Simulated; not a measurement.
# TmB2Co3, RPBE: a self-consistent calculation at fixed positions

Program: an electronic-structure code (development build), plane waves with its own PAW datasets. The cell is strained, with displaced atoms. It was generated, and needn't be a real material.

## Input

Lengths are in Å, energies in eV and positions fractional. Keys for the starting density, mixing and convergence are left out.

```yaml
crystal:
  lattice:
    - [2.466057, 4.364986, -0.037828]
    - [-2.272495, 4.253233, -0.01831]
    - [-0.011807, -0.019605, 3.035442]
  atoms:
    - { symbol: Tm, position: [0.038432, 0.966308, 0.94108] }
    - { symbol: B, position: [0.26027, 0.319959, 0.990706] }
    - { symbol: B, position: [0.728469, 0.601765, 0.937258] }
    - { symbol: Co, position: [0.551485, 0.456497, 0.508268] }
    - { symbol: Co, position: [0.547335, 0.984463, 0.484457] }
    - { symbol: Co, position: [0.987131, 0.517215, 0.489112] }
kpoints:
  mp_grid: { grid: [4, 5, 6], shift: [0.0, 0.5, 0.5] }
magnetization:
  spin_polarized: false
scf:
  occupations: { method: gaussian, width: 0.035 }
  lower_state_search: "off"
hamiltonian:
  pseudopotentials: { kind: paw }
  xc: rpbe
basis:
  ecutwfc: 420
```

## Result

- Free energy: -28630.3077 eV per cell, -4771.7179 eV per atom (its zero depends on the PAW datasets)
- Energy extrapolated to zero smearing: -28630.3002 eV per cell
- Valence electrons: 80
- k-points at the start of the run: 60
- Spin: not polarised

Electrons near each atom are the smooth valence density's integral over a sphere (radii in Å: Tm 1.40, B 1.15, Co 1.39). The spheres may overlap, only waves up to 11 Å⁻¹ are summed, and the values aren't ionic charges.

| Atom | Electrons |
|---|---|
| Tm 1 | 21.24 |
| B 2 | 3.12 |
| B 3 | 3.49 |
| Co 4 | 17.32 |
| Co 5 | 17.48 |
| Co 6 | 18.22 |

Long-wave Fourier components of the smooth valence density, as the integral over the cell of the density times exp(-iG·r), in electrons:

| h k l | d, Å | Re | Im |
|---|---|---|---|
| 1 1 0 | 4.305 | 1.61 | 1.15 |
| 1 0 0 | 4.232 | 4.52 | 5.59 |
| 0 1 0 | 4.071 | 1.72 | 2.31 |
| 0 0 1 | 3.035 | -20.5 | 5.02 |
| 2 1 0 | 2.506 | 2.93 | -5.07 |
| 1 1 -1 | 2.496 | 22.1 | -9.95 |
| 1 0 -1 | 2.482 | 21.6 | -15.5 |
| 1 1 1 | 2.466 | 23.4 | 4.55 |
| 1 0 1 | 2.451 | 23.4 | -6.37 |
| 0 1 1 | 2.434 | 21.3 | 6.70 |
| 0 1 -1 | 2.433 | 23.0 | -0.52 |
| 1 2 0 | 2.406 | 3.95 | 0.61 |
| 1 -1 0 | 2.367 | 1.60 | -10.2 |
| 2 2 0 | 2.153 | 41.9 | -6.24 |

This state isn't known to be the ground state. Spin polarisation was switched off, and a magnetic state may lie much lower.
